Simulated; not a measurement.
# Sr2In2S4O2, PBEsol: a self-consistent calculation at fixed positions

Program: an electronic-structure code (development build), plane waves with its own PAW datasets. The cell is a known structure type with other elements put in, at an estimated volume, with no exact symmetry. It was generated, and needn't be a real material.

## Input

Lengths are in Å, energies in eV and positions fractional. Keys for the starting density, mixing and convergence are left out.

```yaml
crystal:
  lattice:
    - [4.16222111, -0.0088413, 0.01708446]
    - [-0.0088443, 3.99517107, -0.02891946]
    - [0.05448074, -0.09218857, 13.43160095]
  atoms:
    - { symbol: Sr, position: [0.272137, 0.263872, 0.100766] }
    - { symbol: Sr, position: [0.711939, 0.754083, 0.917383] }
    - { symbol: In, position: [0.202187, 0.278949, 0.598232] }
    - { symbol: In, position: [0.796244, 0.75314, 0.384446] }
    - { symbol: S, position: [0.194689, 0.224857, 0.397552] }
    - { symbol: S, position: [0.721134, 0.809746, 0.587265] }
    - { symbol: S, position: [0.312352, 0.274315, 0.79516] }
    - { symbol: S, position: [0.704431, 0.798357, 0.197784] }
    - { symbol: O, position: [0.701075, 0.221635, 0.992383] }
    - { symbol: O, position: [0.280442, 0.767048, 0.989667] }
kpoints:
  mp_grid: { grid: [4, 5, 2], shift: [0.5, 0.0, 0.0] }
magnetization:
  spin_polarized: false
scf:
  occupations: { method: fermi_dirac }
  lower_state_search: "off"
hamiltonian:
  pseudopotentials: { kind: paw }
  xc: pbesol
basis:
  ecutwfc: 420
```

## Result

- Free energy: -22700.8714 eV per cell, -2270.0871 eV per atom (its zero depends on the PAW datasets)
- Energy extrapolated to zero smearing: -22700.7355 eV per cell
- Valence electrons: 82
- k-points at the start of the run: 20
- Spin: not polarised

Electrons near each atom are the smooth valence density's integral over a sphere (radii in Å: Sr 1.40, In 1.40, S 1.32, O 0.95). The spheres may overlap, only waves up to 11 Å⁻¹ are summed, and the values aren't ionic charges.

| Atom | Electrons |
|---|---|
| Sr 1 | 8.14 |
| Sr 2 | 8.51 |
| In 3 | 11.23 |
| In 4 | 11.34 |
| S 5 | 5.23 |
| S 6 | 5.16 |
| S 7 | 5.00 |
| S 8 | 5.17 |
| O 9 | 5.55 |
| O 10 | 5.55 |

Long-wave Fourier components of the smooth valence density, as its integral over the cell times exp(-iG·r), in electrons:

| h k l | d, Å | Re | Im |
|---|---|---|---|
| 0 0 1 | 13.430 | 2.22 | -1.67 |
| 0 0 2 | 6.715 | 18.5 | 1.11 |
| 0 0 3 | 4.477 | 11.9 | 3.43 |
| 1 0 0 | 4.162 | -1.50 | 0.21 |
| 0 1 0 | 3.995 | 2.17 | -0.02 |
| 1 0 1 | 3.985 | -2.76 | -1.41 |
| 1 0 -1 | 3.966 | -17.0 | 2.61 |
| 0 1 -1 | 3.844 | -6.37 | 2.94 |
| 0 1 1 | 3.814 | 8.20 | -0.73 |
| 1 0 2 | 3.551 | -16.4 | 0.88 |
| 1 0 -2 | 3.525 | 15.8 | -1.02 |
| 0 1 -2 | 3.455 | 18.0 | -0.78 |
| 0 1 2 | 3.412 | -15.6 | 1.02 |
| 0 0 4 | 3.358 | -14.0 | 0.07 |

This state isn't known to be the ground state.
